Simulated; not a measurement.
# Pt2Sn2Te, PBE: a self-consistent calculation at fixed positions

Program: an electronic-structure code (development build), plane waves with its own PAW datasets. The cell is a known structure type with other elements put in, then strained and with its atoms displaced. It was generated, and needn't be a real material.

## Input

Lengths are in Å, energies in eV and positions fractional. Keys for the starting density, mixing and convergence are left out.

```yaml
crystal:
  lattice:
    - [4.454911, -0.05094, -0.052076]
    - [-2.271571, 3.747049, 0.023752]
    - [-0.086918, -0.004405, 7.073019]
  atoms:
    - { symbol: Pt, position: [0.299875, 0.648429, 0.251129] }
    - { symbol: Pt, position: [0.7065, 0.362676, 0.728831] }
    - { symbol: Sn, position: [0.319981, 0.702076, 0.650794] }
    - { symbol: Sn, position: [0.659804, 0.320609, 0.375924] }
    - { symbol: Te, position: [0.023505, 0.028609, 0.014543] }
kpoints:
  mp_grid: { grid: [5, 5, 3], shift: [0.5, 0.5, 0.0] }
magnetization:
  spin_polarized: false
scf:
  occupations: { method: fermi_dirac }
  lower_state_search: "off"
hamiltonian:
  pseudopotentials: { kind: paw }
  xc: pbe
basis:
  ecutwfc: 420
```

## Result

- Free energy: -44075.1852 eV per cell, -8815.0370 eV per atom (its zero depends on the PAW datasets)
- Energy extrapolated to zero smearing: -44075.1595 eV per cell
- Valence electrons: 80
- k-points at the start of the run: 38
- Spin: not polarised

Electrons near each atom are the smooth valence density's integral over a sphere (radii in Å: Pt 1.40, Sn 1.40, Te 1.40). The spheres may overlap, only waves up to 11 Å⁻¹ are summed, and the values aren't ionic charges.

| Atom | Electrons |
|---|---|
| Pt 1 | 17.02 |
| Pt 2 | 17.22 |
| Sn 3 | 12.49 |
| Sn 4 | 12.44 |
| Te 5 | 13.95 |

Long-wave Fourier components of the smooth valence density, as its integral over the cell times exp(-iG·r), in electrons:

| h k l | d, Å | Re | Im |
|---|---|---|---|
| 0 0 1 | 7.072 | -4.15 | -0.10 |
| 1 -1 0 | 3.861 | -16.1 | -1.53 |
| 1 0 0 | 3.783 | -5.78 | -2.05 |
| 0 1 0 | 3.721 | -12.1 | -0.93 |
| 0 0 2 | 3.536 | -16.8 | -4.57 |
| 1 -1 -1 | 3.418 | 9.04 | 6.10 |
| 1 0 -1 | 3.365 | 27.3 | -3.47 |
| 1 -1 1 | 3.361 | 27.8 | 0.85 |
| 1 0 1 | 3.306 | 4.97 | -3.70 |
| 0 1 -1 | 3.295 | 9.40 | 1.01 |
| 0 1 1 | 3.291 | 21.0 | -0.84 |
| 1 -1 -2 | 2.634 | 12.0 | -2.54 |
| 1 0 -2 | 2.611 | 23.8 | 2.97 |
| 1 -1 2 | 2.582 | 28.2 | -0.43 |

This state isn't known to be the ground state.
